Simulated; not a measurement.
# OsHf, PBE: a self-consistent calculation at fixed positions

Program: an electronic-structure code (development build), plane waves with its own PAW datasets. The cell matches entry 1523505 of the Crystallography Open Database, at 0.983 times its volume per atom.

## Input

Lengths are in Å, energies in eV and positions fractional. Keys for the starting density, mixing and convergence are left out.

```yaml
crystal:
  lattice:
    - [3.220215, 0.0, 0.0]
    - [0.0, 3.220215, 0.0]
    - [0.0, 0.0, 3.220215]
  atoms:
    - { symbol: Os, position: [0.5, 0.5, 0.5] }
    - { symbol: Hf, position: [0.0, 0.0, 0.0] }
kpoints:
  mp_grid: { grid: [6, 6, 6], shift: [0.5, 0.5, 0.5] }
magnetization:
  spin_polarized: false
scf:
  occupations: { method: fermi_dirac, width: 0.0845 }
  lower_state_search: "off"
hamiltonian:
  pseudopotentials: { kind: paw }
  xc: pbe
basis:
  ecutwfc: 420
```

## Result

- Free energy: -27107.2121 eV per cell, -13553.6061 eV per atom (its zero depends on the PAW datasets)
- Energy extrapolated to zero smearing: -27107.2097 eV per cell
- Valence electrons: 42
- k-points at the start of the run: 10
- Spin: not polarised

Electrons near each atom are the smooth valence density's integral over a sphere (radii in Å: Os 1.40, Hf 1.40). The spheres may overlap, only waves up to 11 Å⁻¹ are summed, and the values aren't ionic charges.

| Atom | Electrons |
|---|---|
| Os 1 | 15.00 |
| Hf 2 | 24.28 |

Long-wave Fourier components of the smooth valence density, as its integral over the cell times exp(-iG·r), in electrons:

| h k l | d, Å | Re | Im |
|---|---|---|---|
| 0 0 1 | 3.220 | 8.44 | 0.00 |
| 0 1 0 | 3.220 | 8.44 | 0.00 |
| 1 0 0 | 3.220 | 8.44 | 0.00 |
| 0 1 1 | 2.277 | 20.3 | 0.00 |
| 0 1 -1 | 2.277 | 20.3 | 0.00 |
| 1 0 1 | 2.277 | 20.3 | 0.00 |
| 1 0 -1 | 2.277 | 20.3 | 0.00 |
| 1 1 0 | 2.277 | 20.3 | 0.00 |
| 1 -1 0 | 2.277 | 20.3 | 0.00 |
| 1 1 1 | 1.859 | 6.75 | 0.00 |
| 1 1 -1 | 1.859 | 6.75 | 0.00 |
| 1 -1 1 | 1.859 | 6.75 | 0.00 |
| 1 -1 -1 | 1.859 | 6.75 | 0.00 |
| 0 0 2 | 1.610 | 12.0 | 0.00 |

This state isn't known to be the ground state.
